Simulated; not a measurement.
# Sn2Y2Pd2, r2SCAN: a self-consistent calculation at fixed positions

Program: an electronic-structure code (development build), plane waves with its own PAW datasets. The cell is a known structure type with other elements put in, at an estimated volume. It was generated, and needn't be a real material.

## Input

Lengths are in Å, energies in eV and positions fractional. Keys for the starting density, mixing and convergence are left out.

```yaml
crystal:
  lattice:
    - [2.307563, 3.996816, 0.0]
    - [-2.307563, 3.996816, 0.0]
    - [0.0, 0.0, 7.340196]
  atoms:
    - { symbol: Sn, position: [0.6667, 0.6666, 0.47249] }
    - { symbol: Sn, position: [0.3334, 0.3333, 0.97249] }
    - { symbol: "Y", position: [0.0, 0.0, 0.2498] }
    - { symbol: "Y", position: [0.0, 0.0, 0.7498] }
    - { symbol: Pd, position: [0.6667, 0.6666, 0.07] }
    - { symbol: Pd, position: [0.3334, 0.3333, 0.57] }
kpoints:
  mp_grid: { grid: [5, 5, 3], shift: [0.0, 0.0, 0.5] }
magnetization:
  spin_polarized: false
scf:
  occupations: { method: fermi_dirac }
  lower_state_search: "off"
hamiltonian:
  pseudopotentials: { kind: paw }
  xc: r2scan
basis:
  ecutwfc: 500
```

## Result

- Free energy: -33773.9365 eV per cell, -5628.9894 eV per atom (its zero depends on the PAW datasets)
- Energy extrapolated to zero smearing: -33773.8517 eV per cell
- Valence electrons: 86
- k-points at the start of the run: 24
- Spin: not polarised

Electrons near each atom are the smooth valence density's integral over a sphere (radii in Å: Sn 1.40, Y 1.40, Pd 1.40). The spheres may overlap, only waves up to 11 Å⁻¹ are summed, and the values aren't ionic charges.

| Atom | Electrons |
|---|---|
| Sn 1 | 12.42 |
| Sn 2 | 12.42 |
| Y 3 | 8.83 |
| Y 4 | 8.83 |
| Pd 5 | 17.39 |
| Pd 6 | 17.39 |

Long-wave Fourier components of the smooth valence density, as the integral over the cell of the density times exp(-iG·r), in electrons:

| h k l | d, Å | Re | Im |
|---|---|---|---|
| 0 1 0 | 3.997 | -10.4 | -0.01 |
| 1 0 0 | 3.997 | -10.4 | 0.01 |
| 1 1 0 | 3.997 | -10.4 | 0.00 |
| 0 0 2 | 3.670 | 22.2 | -14.3 |
| 0 1 1 | 3.510 | 12.4 | 4.66 |
| 0 1 -1 | 3.510 | -12.4 | 4.65 |
| 1 0 1 | 3.510 | 12.4 | 4.65 |
| 1 0 -1 | 3.510 | -12.4 | 4.66 |
| 1 1 1 | 3.510 | -12.4 | -4.66 |
| 1 1 -1 | 3.510 | 12.4 | -4.66 |
| 0 1 2 | 2.703 | -22.9 | 5.63 |
| 0 1 -2 | 2.703 | -22.9 | -5.64 |
| 1 0 2 | 2.703 | -22.9 | 5.64 |
| 1 0 -2 | 2.703 | -22.9 | -5.63 |

This state isn't known to be the ground state.
